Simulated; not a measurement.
# Dy2N2, r2SCAN +U: a self-consistent calculation at fixed positions

Program: an electronic-structure code (development build), plane waves with its own PAW datasets. The cell is a known structure type with other elements put in, at an estimated volume. It was generated, and needn't be a real material.

## Input

Lengths are in Å, energies in eV and positions fractional. Keys for the starting density, mixing and convergence are left out.

```yaml
crystal:
  lattice:
    - [4.91413547, 2.45706774, 2.45706774]
    - [2.45706774, 4.91413547, 2.45706774]
    - [2.45706774, 2.45706774, 4.91413547]
  atoms:
    - { symbol: Dy, position: [0.0, 0.0, 0.0], spin: 5.0 }
    - { symbol: Dy, position: [0.5, 0.5, 0.5], spin: 5.0 }
    - { symbol: "N", position: [0.25, 0.25, 0.25] }
    - { symbol: "N", position: [0.75, 0.75, 0.75] }
kpoints:
  mp_grid: { grid: [6, 6, 6], shift: [0.5, 0.5, 0.5] }
magnetization:
  spin_polarized: true
scf:
  occupations: { method: fermi_dirac }
hamiltonian:
  pseudopotentials: { kind: paw }
  xc: r2scan
  hubbard:
    projectors: all-electron-ortho-atomic
    sites: [{ species: Dy, l: f, u_eff: 4.82 }]
basis:
  ecutwfc: 500
```

## Result

- Free energy: -22013.0031 eV per cell, -5503.2508 eV per atom (its zero depends on the PAW datasets)
- Energy extrapolated to zero smearing: -22013.0013 eV per cell
- Valence electrons: 50
- k-points at the start of the run: 108 (the crystal's symmetry wasn't imposed)
- Spin: collinear
- Total spin moment of the cell: about 10.0 μB

Electrons near each atom are the smooth valence density's integral over a sphere (radii in Å: Dy 1.40, N 1.02). The spheres may overlap, only waves up to 11 Å⁻¹ are summed, and the values aren't ionic charges. The spin moments are the program's own, from other spheres that don't overlap.

| Atom | Electrons | Spin moment, μB |
|---|---|---|
| Dy 1 | 17.83 | 4.99 |
| Dy 2 | 17.83 | 4.99 |
| N 3 | 4.86 | -0.09 |
| N 4 | 4.86 | -0.09 |

Long-wave Fourier components of the smooth valence density, as its integral over the cell times exp(-iG·r), in electrons:

| h k l | d, Å | Re | Im |
|---|---|---|---|
| 2 2 2 | 2.837 | 17.3 | 0.00 |
| 0 1 1 | 2.837 | 17.3 | 0.00 |
| 1 0 1 | 2.837 | 17.3 | 0.00 |
| 1 1 0 | 2.837 | 17.3 | 0.00 |
| 1 2 1 | 2.457 | 27.1 | 0.00 |
| 2 1 1 | 2.457 | 27.1 | 0.00 |
| 1 1 2 | 2.457 | 27.1 | 0.00 |
| 2 1 2 | 2.255 | -0.03 | 0.00 |
| 2 2 1 | 2.255 | 0.03 | 0.00 |
| 3 2 3 | 1.737 | 16.9 | 0.00 |
| 3 3 2 | 1.737 | 16.9 | 0.00 |
| 2 3 3 | 1.737 | 16.9 | 0.00 |
| 1 -1 0 | 1.737 | 16.9 | 0.00 |
| 0 1 -1 | 1.737 | 16.9 | 0.00 |

This state isn't known to be the ground state. An open f shell has many self-consistent states, and a run often ends in a higher one.
